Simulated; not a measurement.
# H2Cl2Zr2, a composed functional: a self-consistent calculation at fixed positions

Program: an electronic-structure code (development build), plane waves with its own PAW datasets. The cell is a known structure type with other elements put in, at an estimated volume. It was generated, and needn't be a real material.

## Input

Lengths are in Å, energies in eV and positions fractional. Keys for the starting density, mixing and convergence are left out.

```yaml
crystal:
  lattice:
    - [1.777812, 3.07926, 0.0]
    - [-1.777812, 3.07926, 0.0]
    - [-1.777812, 1.026417, 8.697758]
  atoms:
    - { symbol: H, position: [0.198, 0.604, 0.594] }
    - { symbol: H, position: [0.802, 0.396, 0.406] }
    - { symbol: Cl, position: [0.3893, 0.2214, 0.1679] }
    - { symbol: Cl, position: [0.6107, 0.7786, 0.8321] }
    - { symbol: Zr, position: [0.11723, 0.76554, 0.35169] }
    - { symbol: Zr, position: [0.88277, 0.23446, 0.64831] }
kpoints:
  mp_grid: { grid: [6, 6, 2], shift: [0.0, 0.5, 0.5] }
magnetization:
  spin_polarized: false
scf:
  occupations: { method: fermi_dirac, width: 0.0792 }
  lower_state_search: "off"
hamiltonian:
  pseudopotentials: { kind: paw }
  xc:
    exchange: { pbe: { weight: 1.0, kappa: 1.256, mu: 0.1239 } }
    correlation: pbesol
basis:
  ecutwfc: 420
```

## Result

- Free energy: -10422.6766 eV per cell, -1737.1128 eV per atom (its zero depends on the PAW datasets)
- Energy extrapolated to zero smearing: -10422.6408 eV per cell
- Valence electrons: 40
- k-points at the start of the run: 21
- Spin: not polarised

Electrons near each atom are the smooth valence density's integral over a sphere (radii in Å: H 0.66, Cl 1.28, Zr 1.40). The spheres may overlap, only waves up to 11 Å⁻¹ are summed, and the values aren't ionic charges.

| Atom | Electrons |
|---|---|
| H 1 | 0.70 |
| H 2 | 0.70 |
| Cl 3 | 6.28 |
| Cl 4 | 6.28 |
| Zr 5 | 10.11 |
| Zr 6 | 10.11 |

Long-wave Fourier components of the smooth valence density, as its integral over the cell times exp(-iG·r), in electrons:

| h k l | d, Å | Re | Im |
|---|---|---|---|
| 0 0 1 | 8.698 | -8.21 | 0.00 |
| 0 0 2 | 4.349 | -9.13 | 0.00 |
| 0 1 1 | 3.058 | 3.88 | 0.00 |
| 1 0 0 | 3.058 | 3.87 | 0.00 |
| 1 1 0 | 3.058 | 3.87 | 0.00 |
| 0 1 0 | 2.997 | 1.33 | 0.00 |
| 1 0 -1 | 2.997 | 1.33 | 0.00 |
| 1 1 1 | 2.997 | 1.33 | 0.00 |
| 0 0 3 | 2.899 | 4.27 | 0.00 |
| 0 1 2 | 2.785 | -16.0 | 0.00 |
| 1 1 -1 | 2.785 | -16.0 | 0.00 |
| 1 0 1 | 2.785 | -16.0 | 0.00 |
| 0 1 -1 | 2.652 | -2.08 | 0.00 |
| 1 0 -2 | 2.652 | -2.08 | 0.00 |

This state isn't known to be the ground state.
